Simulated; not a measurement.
# Mg2W2O7, BLYP: a self-consistent calculation at fixed positions

Program: an electronic-structure code (development build), plane waves with its own PAW datasets. The cell is a crystal's, with a point defect. It was generated, and needn't be a real material.

## Input

Lengths are in Å, energies in eV and positions fractional. Keys for the starting density, mixing and convergence are left out.

```yaml
crystal:
  lattice:
    - [4.763187, 0.130583, -0.051563]
    - [0.158029, 5.755341, -0.005409]
    - [-0.126946, -0.006698, 4.866247]
  atoms:
    - { symbol: Mg, position: [0.508612, 0.67258, 0.256468] }
    - { symbol: Mg, position: [0.502766, 0.331114, 0.757657] }
    - { symbol: W, position: [0.000554, 0.186812, 0.256192] }
    - { symbol: W, position: [0.997941, 0.824446, 0.746169] }
    - { symbol: O, position: [0.21604, 0.103879, 0.949715] }
    - { symbol: O, position: [0.781721, 0.108593, 0.569389] }
    - { symbol: O, position: [0.801847, 0.89838, 0.050881] }
    - { symbol: O, position: [0.212756, 0.901836, 0.45301] }
    - { symbol: O, position: [0.243589, 0.377565, 0.392972] }
    - { symbol: O, position: [0.740039, 0.377247, 0.107289] }
    - { symbol: O, position: [0.256997, 0.613132, 0.895367] }
kpoints:
  mp_grid: { grid: [4, 3, 4], shift: [0.0, 0.5, 0.5] }
magnetization:
  spin_polarized: false
scf:
  occupations: { method: fermi_dirac, width: 0.1215 }
  lower_state_search: "off"
hamiltonian:
  pseudopotentials: { kind: paw }
  xc: blyp
basis:
  ecutwfc: 420
```

## Result

- Free energy: -28663.9544 eV per cell, -2605.8140 eV per atom (its zero depends on the PAW datasets)
- Energy extrapolated to zero smearing: -28663.9071 eV per cell
- Valence electrons: 90
- k-points at the start of the run: 24
- Spin: not polarised

Electrons near each atom are the smooth valence density's integral over a sphere (radii in Å: Mg 1.40, W 1.40, O 0.95). The spheres may overlap, only waves up to 11 Å⁻¹ are summed, and the values aren't ionic charges.

| Atom | Electrons |
|---|---|
| Mg 1 | 9.12 |
| Mg 2 | 9.40 |
| W 3 | 13.86 |
| W 4 | 13.34 |
| O 5 | 5.79 |
| O 6 | 5.83 |
| O 7 | 5.84 |
| O 8 | 5.85 |
| O 9 | 5.84 |
| O 10 | 5.89 |
| O 11 | 5.81 |

Long-wave Fourier components of the smooth valence density, as its integral over the cell times exp(-iG·r), in electrons:

| h k l | d, Å | Re | Im |
|---|---|---|---|
| 0 1 0 | 5.749 | 6.61 | -4.63 |
| 0 0 1 | 4.865 | 3.84 | -2.63 |
| 1 0 0 | 4.755 | 8.69 | -4.75 |
| 1 1 0 | 3.767 | 21.7 | 3.31 |
| 0 1 -1 | 3.715 | 1.56 | -0.98 |
| 0 1 1 | 3.712 | -7.70 | 5.02 |
| 1 -1 0 | 3.569 | 15.4 | 3.23 |
| 1 0 -1 | 3.465 | -3.24 | 3.77 |
| 1 0 1 | 3.339 | 1.94 | 3.39 |
| 1 1 -1 | 3.022 | 25.0 | -4.24 |
| 1 1 1 | 2.936 | -28.3 | 2.03 |
| 1 -1 -1 | 2.916 | -18.1 | -1.11 |
| 0 2 0 | 2.874 | -10.8 | 4.98 |
| 1 -1 1 | 2.841 | 23.9 | -4.88 |

This state isn't known to be the ground state.
